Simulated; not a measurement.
# Ru, HSE06: a self-consistent calculation at fixed positions

Program: an electronic-structure code (development build), plane waves with its own PAW datasets. The cell is a known structure type with other elements put in, then strained and with its atoms displaced. It was generated, and needn't be a real material.

## Input

Lengths are in Å, energies in eV and positions fractional. Keys for the starting density, mixing and convergence are left out.

```yaml
crystal:
  lattice:
    - [-1.351402, 1.346445, 1.342168]
    - [1.370903, -1.391236, 1.40646]
    - [1.37236, 1.412194, -1.386959]
  atoms:
    - { symbol: Ru, position: [0.033534, 0.081274, 0.02753] }
kpoints:
  mp_grid: { grid: [6, 6, 6], shift: [0, 0, 0] }
magnetization:
  spin_polarized: false
scf:
  occupations: { method: fermi_dirac, width: 0.1276 }
hamiltonian:
  pseudopotentials: { kind: paw }
  xc: hse06
basis:
  ecutwfc: 420
```

## Result

The hybrid ran on the mesh above. Its free energy and density were then corrected to a 9×9×9 mesh, by adding the change that a PBE run showed between the two meshes.

- Free energy: -5878.2410 eV per cell, -5878.2410 eV per atom (its zero depends on the PAW datasets)
- Valence electrons: 16
- k-points at the start of the run: 112
- Spin: not polarised

Electrons near each atom are the smooth valence density's integral over a sphere (radii in Å: Ru 1.40). The spheres may overlap, only waves up to 11 Å⁻¹ are summed, and the values aren't ionic charges.

| Atom | Electrons |
|---|---|
| Ru 1 | 16.68 |

Long-wave Fourier components of the smooth valence density, as its integral over the cell times exp(-iG·r), in electrons:

| h k l | d, Å | Re | Im |
|---|---|---|---|
| 0 1 -1 | 1.979 | 5.33 | -1.87 |
| 0 0 1 | 1.960 | 5.47 | -0.96 |
| 0 1 0 | 1.955 | 4.82 | -2.70 |
| 1 -1 0 | 1.930 | 5.16 | 1.60 |
| 1 0 -1 | 1.927 | 5.38 | -0.20 |
| 1 0 0 | 1.915 | 5.21 | -1.11 |
| 1 -1 1 | 1.379 | 2.35 | 0.30 |
| 1 1 -1 | 1.374 | 2.00 | -1.22 |
| 1 -1 -1 | 1.371 | 2.07 | 1.06 |
| 0 1 -2 | 1.140 | 1.08 | -0.18 |
| 0 2 -1 | 1.137 | 0.71 | -0.81 |
| 1 -2 1 | 1.133 | 0.85 | 0.63 |
| 1 1 -2 | 1.132 | 0.97 | -0.38 |
| 1 0 -2 | 1.127 | 1.02 | 0.14 |

This state isn't known to be the ground state.
